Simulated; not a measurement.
# S4Gd2Li2, PBE: a self-consistent calculation at fixed positions

Program: an electronic-structure code (development build), plane waves with its own PAW datasets. The cell is a known structure type with other elements put in, at an estimated volume. It was generated, and needn't be a real material.

## Input

Lengths are in Å, energies in eV and positions fractional. Keys for the starting density, mixing and convergence are left out.

```yaml
crystal:
  lattice:
    - [1.92880047, 1.11359111, 6.52237093]
    - [-1.92880047, 3.34077533, 0.0]
    - [1.92880047, 5.56795955, -6.52237093]
  atoms:
    - { symbol: S, position: [0.016, 0.258, 0.242], spin: 0.0 }
    - { symbol: S, position: [0.516, 0.258, 0.742], spin: 0.0 }
    - { symbol: S, position: [0.484, 0.742, 0.258], spin: 0.0 }
    - { symbol: S, position: [0.984, 0.742, 0.758], spin: 0.0 }
    - { symbol: Gd, position: [0.0, 0.0, 0.0], spin: 7.0 }
    - { symbol: Gd, position: [0.5, 0.0, 0.5], spin: -7.0 }
    - { symbol: Li, position: [0.0, 0.5, 0.5], spin: 0.0 }
    - { symbol: Li, position: [0.5, 0.5, 0.0], spin: 0.0 }
kpoints:
  mp_grid: { grid: [3, 6, 3], shift: [0.5, 0.0, 0.0] }
magnetization:
  spin_polarized: true
scf:
  occupations: { method: fermi_dirac }
hamiltonian:
  pseudopotentials: { kind: paw }
  xc: pbe
basis:
  ecutwfc: 420
```

## Result

- Free energy: -22696.3401 eV per cell, -2837.0425 eV per atom (its zero depends on the PAW datasets)
- Energy extrapolated to zero smearing: -22696.3401 eV per cell
- Valence electrons: 66
- k-points at the start of the run: 28 (the crystal's symmetry wasn't imposed)
- Spin: collinear
- Total spin moment of the cell: about 0.0 μB

Electrons near each atom are the smooth valence density's integral over a sphere (radii in Å: S 1.32, Gd 1.40, Li 1.40). The spheres may overlap, only waves up to 11 Å⁻¹ are summed, and the values aren't ionic charges. The spin moments are the program's own, from other spheres that don't overlap.

| Atom | Electrons | Spin moment, μB |
|---|---|---|
| S 1 | 5.45 | 0.00 |
| S 2 | 5.45 | 0.00 |
| S 3 | 5.45 | 0.00 |
| S 4 | 5.45 | 0.00 |
| Gd 5 | 15.84 | 6.86 |
| Gd 6 | 15.84 | -6.86 |
| Li 7 | 2.38 | 0.00 |
| Li 8 | 2.38 | 0.00 |

Long-wave Fourier components of the smooth valence density, as its integral over the cell times exp(-iG·r), in electrons:

| h k l | d, Å | Re | Im |
|---|---|---|---|
| 1 0 -1 | 6.522 | 29.2 | 0.00 |
| 0 1 0 | 3.293 | 18.0 | 0.00 |
| 1 0 1 | 3.293 | 18.0 | 0.00 |
| 0 1 2 | 3.293 | 18.0 | 0.00 |
| 2 0 -2 | 3.261 | 14.4 | 0.00 |
| 1 -1 -1 | 3.162 | 13.8 | 0.00 |
| 0 0 2 | 3.162 | 13.8 | 0.00 |
| 1 1 1 | 3.162 | 13.8 | 0.00 |
| 1 1 -1 | 2.759 | 31.8 | 0.00 |
| 2 0 0 | 2.759 | 31.8 | 0.00 |
| 1 -1 -3 | 2.759 | 31.8 | 0.00 |
| 2 -1 -2 | 2.541 | 12.5 | 0.00 |
| 1 0 -3 | 2.541 | 12.5 | 0.00 |
| 2 1 0 | 2.541 | 12.5 | 0.00 |

This state isn't known to be the ground state.
